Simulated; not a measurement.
# Ag6Sn2, r2SCAN: a self-consistent calculation at fixed positions

Program: an electronic-structure code (development build), plane waves with its own PAW datasets. The cell is disordered. It was generated, and needn't be a real material.

## Input

Lengths are in Å, energies in eV and positions fractional. Keys for the starting density, mixing and convergence are left out.

```yaml
crystal:
  lattice:
    - [5.510747, 0.703736, -2.705421]
    - [0.451003, 5.408155, -0.425575]
    - [1.108253, -0.759226, 5.101364]
  atoms:
    - { symbol: Ag, position: [0.366328, 0.347795, 0.303412] }
    - { symbol: Ag, position: [0.484224, 0.382198, 0.845293] }
    - { symbol: Ag, position: [0.884125, 0.500237, 0.782067] }
    - { symbol: Ag, position: [0.473752, 0.816412, 0.268907] }
    - { symbol: Ag, position: [0.829201, 0.996368, 0.690875] }
    - { symbol: Ag, position: [0.322183, 0.911598, 0.744111] }
    - { symbol: Sn, position: [0.866295, 0.331292, 0.248954] }
    - { symbol: Sn, position: [0.029872, 0.775086, 0.2699] }
kpoints:
  mp_grid: { grid: [3, 4, 4], shift: [0.5, 0.0, 0.0] }
magnetization:
  spin_polarized: false
scf:
  occupations: { method: fermi_dirac }
  lower_state_search: "off"
hamiltonian:
  pseudopotentials: { kind: paw }
  xc: r2scan
basis:
  ecutwfc: 500
```

## Result

- Free energy: -57698.9205 eV per cell, -7212.3651 eV per atom (its zero depends on the PAW datasets)
- Energy extrapolated to zero smearing: -57698.8818 eV per cell
- Valence electrons: 142
- k-points at the start of the run: 26
- Spin: not polarised

Electrons near each atom are the smooth valence density's integral over a sphere (radii in Å: Ag 1.40, Sn 1.40). The spheres may overlap, only waves up to 11 Å⁻¹ are summed, and the values aren't ionic charges.

| Atom | Electrons |
|---|---|
| Ag 1 | 18.09 |
| Ag 2 | 18.13 |
| Ag 3 | 18.13 |
| Ag 4 | 18.10 |
| Ag 5 | 18.09 |
| Ag 6 | 18.03 |
| Sn 7 | 12.29 |
| Sn 8 | 12.35 |

Long-wave Fourier components of the smooth valence density, as the integral over the cell of the density times exp(-iG·r), in electrons:

| h k l | d, Å | Re | Im |
|---|---|---|---|
| 1 0 0 | 5.882 | -12.0 | 0.46 |
| 0 1 0 | 5.245 | -4.74 | 0.90 |
| 0 0 1 | 5.043 | -2.69 | 6.92 |
| 1 0 -1 | 4.322 | 10.3 | -5.21 |
| 1 1 0 | 4.320 | 7.02 | -0.35 |
| 0 1 -1 | 3.952 | -16.3 | -13.2 |
| 1 1 -1 | 3.875 | -0.29 | -9.60 |
| 1 -1 0 | 3.606 | -7.33 | -10.3 |
| 1 0 1 | 3.473 | -18.1 | 7.27 |
| 0 1 1 | 3.385 | -9.17 | 3.01 |
| 1 -1 -1 | 2.972 | -15.1 | -6.89 |
| 2 0 0 | 2.941 | 16.1 | 56.5 |
| 1 1 1 | 2.896 | 3.55 | 1.23 |
| 1 -1 1 | 2.896 | 12.1 | -11.6 |

This state isn't known to be the ground state.
